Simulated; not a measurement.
# Cs5Nb4H, LDA +U: a self-consistent calculation at fixed positions

Program: an electronic-structure code (development build), plane waves with its own PAW datasets. The cell is a crystal's, with a point defect. It was generated, and needn't be a real material.

## Input

Lengths are in Å, energies in eV and positions fractional. Keys for the starting density, mixing and convergence are left out.

```yaml
crystal:
  lattice:
    - [0.071753, 0.00209, 6.196909]
    - [4.961261, -4.913515, 3.154155]
    - [4.87442, 4.898426, -3.039413]
  atoms:
    - { symbol: Cs, position: [0.503652, 0.999502, 0.007048] }
    - { symbol: Cs, position: [0.289112, 0.808016, 0.405917] }
    - { symbol: Cs, position: [0.101294, 0.598861, 0.799329] }
    - { symbol: Cs, position: [0.702901, 0.199901, 0.605977] }
    - { symbol: Cs, position: [0.901102, 0.40276, 0.202355] }
    - { symbol: Nb, position: [0.20387, 0.203765, 0.610051], spin: 1.0 }
    - { symbol: Nb, position: [0.4018, 0.399305, 0.197605], spin: -1.0 }
    - { symbol: Nb, position: [0.803986, 0.800147, 0.399714], spin: 1.0 }
    - { symbol: Nb, position: [0.606156, 0.599669, 0.801728], spin: -1.0 }
    - { symbol: H, position: [0.357607, 0.080497, 0.300095] }
kpoints:
  mp_grid: { grid: [4, 3, 3], shift: [0.5, 0.0, 0.5] }
magnetization:
  spin_polarized: true
  magnetic_field: -56.32
scf:
  occupations: { method: cold, width: 0.0351 }
hamiltonian:
  pseudopotentials: { kind: paw }
  xc: lda
  hubbard:
    projectors: all-electron-ortho-atomic
    sites: [{ species: Nb, l: d, u_eff: 3.62 }]
basis:
  ecutwfc: 420
```

## Result

- Free energy: -45280.1272 eV per cell, -4528.0127 eV per atom (its zero depends on the PAW datasets)
- Energy extrapolated to zero smearing: -45280.1273 eV per cell
- Valence electrons: 98
- k-points at the start of the run: 18
- Spin: collinear
- Total spin moment of the cell: about -0.2 μB

Electrons near each atom are the smooth valence density's integral over a sphere (radii in Å: Cs 1.40, Nb 1.40, H 0.66). The spheres may overlap, only waves up to 11 Å⁻¹ are summed, and the values aren't ionic charges. The spin moments are the program's own, from other spheres that don't overlap.

| Atom | Electrons | Spin moment, μB |
|---|---|---|
| Cs 1 | 6.79 | 0.00 |
| Cs 2 | 6.81 | 0.02 |
| Cs 3 | 6.81 | -0.04 |
| Cs 4 | 6.80 | 0.04 |
| Cs 5 | 6.80 | -0.04 |
| Nb 6 | 11.44 | 2.79 |
| Nb 7 | 11.43 | -2.91 |
| Nb 8 | 11.44 | 2.57 |
| Nb 9 | 11.45 | -3.25 |
| H 10 | 0.60 | -0.01 |

Long-wave Fourier components of the smooth valence density, as its integral over the cell times exp(-iG·r), in electrons:

| h k l | d, Å | Re | Im |
|---|---|---|---|
| 0 1 0 | 6.957 | -10.7 | -0.66 |
| 0 0 1 | 6.936 | -11.2 | -0.29 |
| 1 1 0 | 5.298 | -11.8 | 0.26 |
| 1 0 0 | 5.241 | -10.4 | -0.56 |
| 1 1 -1 | 5.237 | -10.5 | -0.73 |
| 1 0 -1 | 5.188 | -10.3 | -0.17 |
| 0 1 1 | 4.917 | -10.3 | -1.41 |
| 0 1 -1 | 4.907 | -10.7 | 0.77 |
| 1 2 0 | 3.623 | -8.54 | 0.61 |
| 1 1 1 | 3.618 | 12.5 | 0.09 |
| 1 2 -1 | 3.602 | 12.8 | -1.63 |
| 1 0 1 | 3.598 | -8.96 | 0.93 |
| 1 -1 0 | 3.569 | 12.6 | -1.80 |
| 1 1 -2 | 3.561 | -6.93 | 0.83 |

This state isn't known to be the ground state.
